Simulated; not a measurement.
# Sc2Gd2Cs2Se6, a composed functional: a self-consistent calculation at fixed positions

Program: an electronic-structure code (development build), plane waves with its own PAW datasets. The cell is a known structure type with other elements put in, at an estimated volume. It was generated, and needn't be a real material.

## Input

Lengths are in Å, energies in eV and positions fractional. Keys for the starting density, mixing and convergence are left out.

```yaml
crystal:
  lattice:
    - [4.20548, 0.0, 0.0]
    - [2.10274, -7.804648, 0.0]
    - [0.0, 0.0, -10.926507]
  atoms:
    - { symbol: Sc, position: [0.45395, 0.0921, 0.75] }
    - { symbol: Sc, position: [0.54605, 0.9079, 0.25] }
    - { symbol: Gd, position: [0.0, 0.0, 0.0] }
    - { symbol: Gd, position: [0.0, 0.0, 0.5] }
    - { symbol: Cs, position: [0.74346, 0.51308, 0.75] }
    - { symbol: Cs, position: [0.25654, 0.48692, 0.25] }
    - { symbol: Se, position: [0.37717, 0.24566, 0.95604] }
    - { symbol: Se, position: [0.62283, 0.75434, 0.45604] }
    - { symbol: Se, position: [0.62283, 0.75434, 0.04396] }
    - { symbol: Se, position: [0.37717, 0.24566, 0.54396] }
    - { symbol: Se, position: [0.06076, 0.87848, 0.75] }
    - { symbol: Se, position: [0.93924, 0.12152, 0.25] }
kpoints:
  mp_grid: { grid: [5, 3, 2], shift: [0.0, 0.5, 0.5] }
magnetization:
  spin_polarized: false
scf:
  occupations: { method: gaussian, width: 0.1725 }
  lower_state_search: standard
hamiltonian:
  pseudopotentials: { kind: paw }
  xc: { exchange: r2scan, correlation: pbesol }
basis:
  ecutwfc: 500
```

## Result

- Free energy: -67307.0085 eV per cell, -5608.9174 eV per atom (its zero depends on the PAW datasets)
- Energy extrapolated to zero smearing: -67306.9764 eV per cell
- Valence electrons: 172
- k-points at the start of the run: 8
- Spin: not polarised

Electrons near each atom are the smooth valence density's integral over a sphere (radii in Å: Sc 1.40, Gd 1.40, Cs 1.40, Se 1.40). The spheres may overlap, only waves up to 11 Å⁻¹ are summed, and the values aren't ionic charges.

| Atom | Electrons |
|---|---|
| Sc 1 | 9.59 |
| Sc 2 | 9.59 |
| Gd 3 | 15.90 |
| Gd 4 | 15.90 |
| Cs 5 | 6.71 |
| Cs 6 | 6.71 |
| Se 7 | 15.17 |
| Se 8 | 15.17 |
| Se 9 | 15.17 |
| Se 10 | 15.17 |
| Se 11 | 15.22 |
| Se 12 | 15.22 |

Long-wave Fourier components of the smooth valence density, as its integral over the cell times exp(-iG·r), in electrons:

| h k l | d, Å | Re | Im |
|---|---|---|---|
| 0 1 0 | 7.805 | 57.5 | 0.00 |
| 0 1 1 | 6.351 | 4.88 | 0.00 |
| 0 1 -1 | 6.351 | -4.88 | 0.00 |
| 0 0 2 | 5.463 | 19.8 | 0.00 |
| 0 1 2 | 4.476 | 6.04 | 0.00 |
| 0 1 -2 | 4.476 | 6.04 | 0.00 |
| 1 0 0 | 4.061 | -2.41 | 0.00 |
| 1 1 0 | 4.061 | -2.41 | 0.00 |
| 0 2 0 | 3.902 | -9.01 | 0.00 |
| 1 0 1 | 3.806 | 14.4 | 0.00 |
| 1 0 -1 | 3.806 | -14.4 | 0.00 |
| 1 1 1 | 3.806 | -14.4 | 0.00 |
| 1 1 -1 | 3.806 | 14.4 | 0.00 |
| 0 2 1 | 3.675 | -9.15 | 0.00 |

This state isn't known to be the ground state.
